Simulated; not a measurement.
# Cu2Rh4S8, a composed functional: a self-consistent calculation at fixed positions

Program: an electronic-structure code (development build), plane waves with its own PAW datasets. The cell is a slab in vacuum. It was generated, and needn't be a real material.

## Input

Lengths are in Å, energies in eV and positions fractional. Keys for the starting density, mixing and convergence are left out.

```yaml
crystal:
  lattice:
    - [6.701073, 0.0, 0.0]
    - [3.48254, -6.024093, 0.0]
    - [0.0, 0.0, 21.18902737]
  atoms:
    - { symbol: Cu, position: [0.060142, 0.118272, 0.44272715] }
    - { symbol: Cu, position: [0.438663, 0.421909, 0.50452932] }
    - { symbol: Rh, position: [0.892842, 0.943068, 0.59884898] }
    - { symbol: Rh, position: [0.416948, 0.903424, 0.59652854] }
    - { symbol: Rh, position: [0.88184, 0.454256, 0.59485696] }
    - { symbol: Rh, position: [0.751444, 0.736502, 0.47802096] }
    - { symbol: S, position: [0.612366, 0.575312, 0.51941076] }
    - { symbol: S, position: [0.409619, 0.911029, 0.40115102] }
    - { symbol: S, position: [0.584127, 0.102241, 0.53392314] }
    - { symbol: S, position: [0.0631, 0.08914, 0.55366978] }
    - { symbol: S, position: [0.103584, 0.517852, 0.53531733] }
    - { symbol: S, position: [0.957133, 0.860212, 0.40790912] }
    - { symbol: S, position: [0.416109, 0.422017, 0.40470043] }
    - { symbol: S, position: [0.917647, 0.403264, 0.4036584] }
kpoints:
  mp_grid: { grid: [3, 3, 1], shift: [0.5, 0.5, 0.0] }
magnetization:
  spin_polarized: false
scf:
  occupations: { method: fermi_dirac }
  lower_state_search: "off"
hamiltonian:
  pseudopotentials: { kind: paw }
  xc: { exchange: r2scan, correlation: pbe }
efield:
  axis: 3
  dipole_correction: true
basis:
  ecutwfc: 500
```

## Result

- Free energy: -46159.1164 eV per cell, -3297.0797 eV per atom (its zero depends on the PAW datasets)
- Energy extrapolated to zero smearing: -46158.8932 eV per cell
- Valence electrons: 154
- k-points at the start of the run: 5
- Spin: not polarised

Electrons near each atom are the smooth valence density's integral over a sphere (radii in Å: Cu 1.40, Rh 1.40, S 1.32). The spheres may overlap, only waves up to 11 Å⁻¹ are summed, and the values aren't ionic charges.

| Atom | Electrons |
|---|---|
| Cu 1 | 19.21 |
| Cu 2 | 19.82 |
| Rh 3 | 16.33 |
| Rh 4 | 16.09 |
| Rh 5 | 16.43 |
| Rh 6 | 16.63 |
| S 7 | 6.22 |
| S 8 | 5.08 |
| S 9 | 5.62 |
| S 10 | 5.78 |
| S 11 | 5.64 |
| S 12 | 5.09 |
| S 13 | 5.04 |
| S 14 | 5.45 |

Long-wave Fourier components of the smooth valence density, as its integral over the cell times exp(-iG·r), in electrons:

| h k l | d, Å | Re | Im |
|---|---|---|---|
| 0 0 1 | 21.189 | -137 | 12.1 |
| 0 0 2 | 10.595 | 93.0 | -18.8 |
| 0 0 3 | 7.063 | -39.8 | 16.9 |
| 0 1 0 | 6.024 | 6.03 | 2.74 |
| 1 1 0 | 5.910 | -2.75 | -17.6 |
| 1 0 0 | 5.801 | 10.8 | 13.0 |
| 0 1 1 | 5.795 | -8.42 | 1.95 |
| 0 1 -1 | 5.795 | 2.71 | -4.97 |
| 1 1 1 | 5.693 | 3.19 | 10.1 |
| 1 1 -1 | 5.693 | 0.86 | 17.9 |
| 1 0 1 | 5.596 | -15.0 | -11.3 |
| 1 0 -1 | 5.596 | -0.55 | -11.4 |
| 0 0 4 | 5.297 | -3.79 | -7.12 |
| 0 1 2 | 5.237 | 3.52 | -5.58 |

This state isn't known to be the ground state.
